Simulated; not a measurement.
# Fe2Se4, r2SCAN +U with spin-orbit coupling: a self-consistent calculation at fixed positions

Program: an electronic-structure code (development build), plane waves with its own PAW datasets. The cell is a known structure type with other elements put in, at an estimated volume. It was generated, and needn't be a real material.

## Input

Lengths are in Å, energies in eV and positions fractional. Keys for the starting density, mixing and convergence are left out.

```yaml
crystal:
  lattice:
    - [1.868143, 3.235714, 6.091386]
    - [-1.868143, 3.235714, 0.0]
    - [1.868143, 3.235714, -6.091386]
  atoms:
    - { symbol: Fe, position: [0.0, 0.0, 0.0], spin: 4, spin_axis: [0.61819, -0.21791, 0.75522] }
    - { symbol: Fe, position: [0.5, 0.0, 0.5], spin: 4, spin_axis: [0.61819, -0.21791, 0.75522] }
    - { symbol: Se, position: [0.29165, 0.3334, 0.04165] }
    - { symbol: Se, position: [0.79165, 0.3334, 0.54165] }
    - { symbol: Se, position: [0.20835, 0.6666, 0.45835] }
    - { symbol: Se, position: [0.70835, 0.6666, 0.95835] }
kpoints:
  mp_grid: { grid: [3, 6, 3], shift: [0.5, 0.5, 0.5] }
magnetization:
  noncollinear: true
  spin_orbit: true
scf:
  occupations: { method: fermi_dirac }
hamiltonian:
  pseudopotentials: { kind: paw_fr }
  xc: r2scan
  hubbard:
    projectors: all-electron-ortho-atomic
    sites: [{ species: Fe, l: d, u_eff: 4.18 }]
basis:
  ecutwfc: 500
```

## Result

- Free energy: -30866.1032 eV per cell, -5144.3505 eV per atom (its zero depends on the PAW datasets)
- Energy extrapolated to zero smearing: -30866.0303 eV per cell
- Valence electrons: 96
- k-points at the start of the run: 27
- Spin: spinor wavefunctions
- Total spin moment of the cell: about (5.1, -1.8, 6.2) μB

Electrons near each atom are the smooth valence density's integral over a sphere (radii in Å: Fe 1.40, Se 1.40). The spheres may overlap, only waves up to 11 Å⁻¹ are summed, and the values aren't ionic charges. The spin moments are the program's own, under a smooth weight round each atom that overlaps its neighbours', so an atom can show some of a neighbour's spin and they needn't add up to the total.

| Atom | Electrons | Spin moment (x, y, z), μB |
|---|---|---|
| Fe 1 | 15.00 | 2.23, -0.79, 2.72 |
| Fe 2 | 15.00 | 2.23, -0.79, 2.72 |
| Se 3 | 14.92 | 0.05, -0.02, 0.06 |
| Se 4 | 14.92 | 0.05, -0.02, 0.06 |
| Se 5 | 14.92 | 0.05, -0.02, 0.06 |
| Se 6 | 14.92 | 0.05, -0.02, 0.06 |

Eigenvalues of the Hubbard occupation matrices (spin and orbital together):

- Fe 1 3d: 0.03 0.03 0.04 0.52 0.53 0.98 0.98 1.00 1.00 1.00
- Fe 2 3d: 0.03 0.03 0.04 0.52 0.53 0.98 0.98 1.00 1.00 1.00

Long-wave Fourier components of the smooth valence density, as the integral over the cell of the density times exp(-iG·r), in electrons:

| h k l | d, Å | Re | Im |
|---|---|---|---|
| 1 0 -1 | 6.091 | 28.7 | 0.00 |
| 0 1 0 | 3.236 | 0.57 | 0.00 |
| 1 0 1 | 3.236 | 0.60 | 0.00 |
| 1 1 1 | 3.236 | 0.60 | 0.00 |
| 2 0 -2 | 3.046 | -21.2 | 0.00 |
| 1 1 -1 | 2.858 | -14.7 | 0.00 |
| 1 -1 -1 | 2.858 | 58.2 | 0.00 |
| 0 0 2 | 2.858 | 58.2 | 0.00 |
| 2 0 0 | 2.858 | -14.7 | 0.00 |
| 0 1 2 | 2.858 | -14.7 | 0.00 |
| 2 1 0 | 2.858 | 58.2 | 0.00 |
| 2 -1 -2 | 2.218 | 35.6 | 0.00 |
| 2 1 -2 | 2.218 | 35.3 | 0.00 |
| 3 0 -1 | 2.218 | 35.3 | 0.00 |

This state isn't known to be the ground state.
